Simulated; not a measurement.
# ErSe, PBE0: a self-consistent calculation at fixed positions

Program: an electronic-structure code (development build), plane waves with its own PAW datasets. The cell is a known structure type with other elements put in, at an estimated volume. It was generated, and needn't be a real material.

## Input

Lengths are in Å, energies in eV and positions fractional. Keys for the starting density, mixing and convergence are left out.

```yaml
crystal:
  lattice:
    - [0.0, 2.802101, 2.802101]
    - [2.802101, 0.0, 2.802101]
    - [2.802101, 2.802101, 0.0]
  atoms:
    - { symbol: Er, position: [0.5, 0.5, 0.5] }
    - { symbol: Se, position: [0.0, 0.0, 0.0] }
kpoints:
  mp_grid: { grid: [3, 3, 3], shift: [0, 0, 0] }
magnetization:
  spin_polarized: false
scf:
  occupations: { method: fermi_dirac }
hamiltonian:
  pseudopotentials: { kind: paw }
  xc: pbe0
basis:
  ecutwfc: 420
```

## Result

The hybrid ran on the mesh above. Its free energy and density were then corrected to a 6×6×6 mesh, by adding the change that a PBE run showed between the two meshes.

- Free energy: -17556.5553 eV per cell, -8778.2777 eV per atom (its zero depends on the PAW datasets)
- Valence electrons: 38
- Spin: not polarised

Electrons near each atom are the smooth valence density's integral over a sphere (radii in Å: Er 1.40, Se 1.40). The spheres may overlap, only waves up to 11 Å⁻¹ are summed, and the values aren't ionic charges.

| Atom | Electrons |
|---|---|
| Er 1 | 20.22 |
| Se 2 | 15.35 |

Long-wave Fourier components of the smooth valence density, as its integral over the cell times exp(-iG·r), in electrons:

| h k l | d, Å | Re | Im |
|---|---|---|---|
| 0 0 1 | 3.236 | -3.86 | 0.00 |
| 0 1 0 | 3.236 | -3.86 | 0.00 |
| 1 0 0 | 3.236 | -3.86 | 0.00 |
| 1 1 1 | 3.236 | -3.86 | 0.00 |
| 0 1 1 | 2.802 | 24.5 | 0.00 |
| 1 0 1 | 2.802 | 24.5 | 0.00 |
| 1 1 0 | 2.802 | 24.5 | 0.00 |
| 0 1 -1 | 1.981 | 18.0 | 0.00 |
| 1 0 -1 | 1.981 | 17.9 | 0.00 |
| 1 1 2 | 1.981 | 17.9 | 0.00 |
| 1 2 1 | 1.981 | 18.0 | 0.00 |
| 1 -1 0 | 1.981 | 18.0 | 0.00 |
| 2 1 1 | 1.981 | 17.9 | 0.00 |
| 0 1 2 | 1.690 | -1.86 | 0.00 |

This state isn't known to be the ground state.
